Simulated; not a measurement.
# B4Ir4Eu2, PBE: a self-consistent calculation at fixed positions

Program: an electronic-structure code (development build), plane waves with its own PAW datasets. The cell is strained, with displaced atoms. It was generated, and needn't be a real material.

## Input

Lengths are in Å, energies in eV and positions fractional. Keys for the starting density, mixing and convergence are left out.

```yaml
crystal:
  lattice:
    - [0.005529, 4.551713, 2.949681]
    - [-0.007299, -4.532633, 2.92004]
    - [5.170717, -0.002213, -2.936431]
  atoms:
    - { symbol: B, position: [0.713003, 0.787329, 0.274984] }
    - { symbol: B, position: [0.028643, 0.409172, 0.243047] }
    - { symbol: B, position: [0.278244, 0.185558, 0.710592] }
    - { symbol: B, position: [0.971928, 0.550807, 0.758674] }
    - { symbol: Ir, position: [0.757327, 0.49996, 0.983601] }
    - { symbol: Ir, position: [0.966341, 0.718879, 0.49244] }
    - { symbol: Ir, position: [0.242164, 0.530994, 0.985623] }
    - { symbol: Ir, position: [0.01558, 0.238057, 0.500209] }
    - { symbol: Eu, position: [0.325357, 0.116221, 0.240661] }
    - { symbol: Eu, position: [0.631398, 0.861134, 0.729616] }
kpoints:
  mp_grid: { grid: [4, 4, 4], shift: [0.0, 0.0, 0.5] }
magnetization:
  spin_polarized: true
scf:
  occupations: { method: fermi_dirac }
hamiltonian:
  pseudopotentials: { kind: paw }
  xc: pbe
basis:
  ecutwfc: 420
```

## Result

- Free energy: -65900.1466 eV per cell, -6590.0147 eV per atom (its zero depends on the PAW datasets)
- Energy extrapolated to zero smearing: -65900.0416 eV per cell
- Valence electrons: 114
- k-points at the start of the run: 32
- Spin: collinear
- Total spin moment of the cell: about 13.6 μB

Electrons near each atom are the smooth valence density's integral over a sphere (radii in Å: B 1.15, Ir 1.40, Eu 1.40). The spheres may overlap, only waves up to 11 Å⁻¹ are summed, and the values aren't ionic charges. The spin moments are the program's own, from other spheres that don't overlap.

| Atom | Electrons | Spin moment, μB |
|---|---|---|
| B 1 | 3.64 | -0.01 |
| B 2 | 3.29 | 0.00 |
| B 3 | 3.61 | 0.00 |
| B 4 | 4.14 | -0.01 |
| Ir 5 | 16.59 | -0.01 |
| Ir 6 | 16.85 | 0.00 |
| Ir 7 | 16.77 | -0.01 |
| Ir 8 | 17.05 | 0.00 |
| Eu 9 | 14.97 | 6.50 |
| Eu 10 | 14.93 | 6.54 |

Long-wave Fourier components of the smooth valence density, as its integral over the cell times exp(-iG·r), in electrons:

| h k l | d, Å | Re | Im |
|---|---|---|---|
| 0 0 1 | 5.170 | -1.72 | 1.94 |
| 1 -1 0 | 4.542 | 3.85 | -0.06 |
| 1 0 0 | 4.463 | 16.1 | -0.52 |
| 1 0 -1 | 4.459 | -6.23 | -0.05 |
| 0 1 -1 | 4.443 | -9.74 | 4.87 |
| 0 1 0 | 4.436 | -12.5 | 3.26 |
| 1 -1 1 | 3.417 | -23.9 | -4.11 |
| 1 -1 -1 | 3.407 | 11.5 | 0.08 |
| 1 1 -1 | 2.935 | 8.96 | 1.03 |
| 1 0 1 | 2.829 | -29.7 | -4.52 |
| 1 0 -2 | 2.826 | 28.1 | -0.68 |
| 0 1 -2 | 2.825 | -29.0 | 7.29 |
| 0 1 1 | 2.819 | -29.5 | -1.89 |
| 2 -1 0 | 2.612 | 2.87 | -1.23 |

This state isn't known to be the ground state.
